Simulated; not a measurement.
# FIr3N, PBE: a self-consistent calculation at fixed positions

Program: an electronic-structure code (development build), plane waves with its own PAW datasets. The cell is a known structure type with other elements put in, at an estimated volume. It was generated, and needn't be a real material.

## Input

Lengths are in Å, energies in eV and positions fractional. Keys for the starting density, mixing and convergence are left out.

```yaml
crystal:
  lattice:
    - [3.806166, 0.0, 0.0]
    - [0.0, 3.806166, 0.0]
    - [0.0, 0.0, 3.806166]
  atoms:
    - { symbol: F, position: [0.0, 0.0, 0.0] }
    - { symbol: Ir, position: [0.0, 0.5, 0.5] }
    - { symbol: Ir, position: [0.5, 0.0, 0.5] }
    - { symbol: Ir, position: [0.5, 0.5, 0.0] }
    - { symbol: "N", position: [0.5, 0.5, 0.5] }
kpoints:
  mp_grid: { grid: [5, 5, 5], shift: [0.5, 0.5, 0.5] }
magnetization:
  spin_polarized: false
scf:
  occupations: { method: fermi_dirac }
  lower_state_search: "off"
hamiltonian:
  pseudopotentials: { kind: paw }
  xc: pbe
basis:
  ecutwfc: 420
```

## Result

- Free energy: -36989.3985 eV per cell, -7397.8797 eV per atom (its zero depends on the PAW datasets)
- Energy extrapolated to zero smearing: -36989.3307 eV per cell
- Valence electrons: 63
- k-points at the start of the run: 10
- Spin: not polarised

Electrons near each atom are the smooth valence density's integral over a sphere (radii in Å: F 0.96, Ir 1.40, N 1.02). The spheres may overlap, only waves up to 11 Å⁻¹ are summed, and the values aren't ionic charges.

| Atom | Electrons |
|---|---|
| F 1 | 6.65 |
| Ir 2 | 16.68 |
| Ir 3 | 16.68 |
| Ir 4 | 16.68 |
| N 5 | 5.93 |

Long-wave Fourier components of the smooth valence density, as its integral over the cell times exp(-iG·r), in electrons:

| h k l | d, Å | Re | Im |
|---|---|---|---|
| 0 0 1 | 3.806 | -9.61 | 0.00 |
| 0 1 0 | 3.806 | -9.61 | 0.00 |
| 1 0 0 | 3.806 | -9.61 | 0.00 |
| 0 1 1 | 2.691 | -0.81 | 0.00 |
| 0 1 -1 | 2.691 | -0.81 | 0.00 |
| 1 0 1 | 2.691 | -0.81 | 0.00 |
| 1 0 -1 | 2.691 | -0.81 | 0.00 |
| 1 1 0 | 2.691 | -0.81 | 0.00 |
| 1 -1 0 | 2.691 | -0.81 | 0.00 |
| 1 1 1 | 2.197 | 22.2 | 0.00 |
| 1 1 -1 | 2.197 | 22.2 | 0.00 |
| 1 -1 1 | 2.197 | 22.2 | 0.00 |
| 1 -1 -1 | 2.197 | 22.2 | 0.00 |
| 0 0 2 | 1.903 | 21.3 | 0.00 |

This state isn't known to be the ground state.
